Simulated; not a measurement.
# AuLi2Sb, a composed functional: a self-consistent calculation at fixed positions

Program: an electronic-structure code (development build), plane waves with its own PAW datasets. The cell is strained, with displaced atoms. It was generated, and needn't be a real material.

## Input

Lengths are in Å, energies in eV and positions fractional. Keys for the starting density, mixing and convergence are left out.

```yaml
crystal:
  lattice:
    - [0.086437, 3.385912, 3.29831]
    - [3.202317, 0.127984, 3.256762]
    - [3.322255, 3.464301, 0.008047]
  atoms:
    - { symbol: Au, position: [0.655347, 0.819531, 0.745708] }
    - { symbol: Li, position: [0.563797, 0.49619, 0.507263] }
    - { symbol: Sb, position: [0.011366, 0.988143, 0.974467] }
    - { symbol: Li, position: [0.325053, 0.252753, 0.214808] }
kpoints:
  mp_grid: { grid: [3, 3, 3], shift: [0, 0, 0] }
magnetization:
  spin_polarized: false
scf:
  occupations: { method: fermi_dirac }
hamiltonian:
  pseudopotentials: { kind: paw }
  xc:
    exchange: pbe
    correlation: pbe
    exx: [{ coeff: 0.393, omega: 0.461 }, { coeff: 0.072 }]
basis:
  ecutwfc: 420
```

## Result

The hybrid ran on the mesh above. Its free energy and density were then corrected to a 5×5×5 mesh, by adding the change that a PBE run showed between the two meshes.

- Free energy: -20055.2403 eV per cell, -5013.8101 eV per atom (its zero depends on the PAW datasets)
- Valence electrons: 40
- k-points at the start of the run: 14
- Spin: not polarised

Electrons near each atom are the smooth valence density's integral over a sphere (radii in Å: Au 1.40, Li 1.40, Sb 1.40). The spheres may overlap, only waves up to 11 Å⁻¹ are summed, and the values aren't ionic charges.

| Atom | Electrons |
|---|---|
| Au 1 | 18.02 |
| Li 2 | 2.76 |
| Sb 3 | 13.31 |
| Li 4 | 2.80 |

Long-wave Fourier components of the smooth valence density, as the integral over the cell of the density times exp(-iG·r), in electrons:

| h k l | d, Å | Re | Im |
|---|---|---|---|
| 1 1 1 | 3.874 | 11.8 | -9.20 |
| 0 0 1 | 3.863 | 8.54 | 13.8 |
| 1 0 0 | 3.742 | -0.18 | 9.71 |
| 0 1 0 | 3.679 | 14.0 | 11.0 |
| 1 0 1 | 3.356 | -0.88 | -7.03 |
| 1 1 0 | 3.273 | -2.85 | -1.72 |
| 0 1 1 | 3.214 | -2.22 | 6.74 |
| 1 1 2 | 2.398 | 18.9 | 3.37 |
| 2 1 1 | 2.361 | 15.7 | 4.79 |
| 0 1 -1 | 2.325 | 17.9 | -4.82 |
| 1 0 -1 | 2.306 | 16.7 | 1.63 |
| 1 2 1 | 2.281 | 17.8 | -1.64 |
| 1 -1 0 | 2.252 | 13.7 | 4.99 |
| 2 1 2 | 2.054 | -1.22 | 6.41 |

This state isn't known to be the ground state.
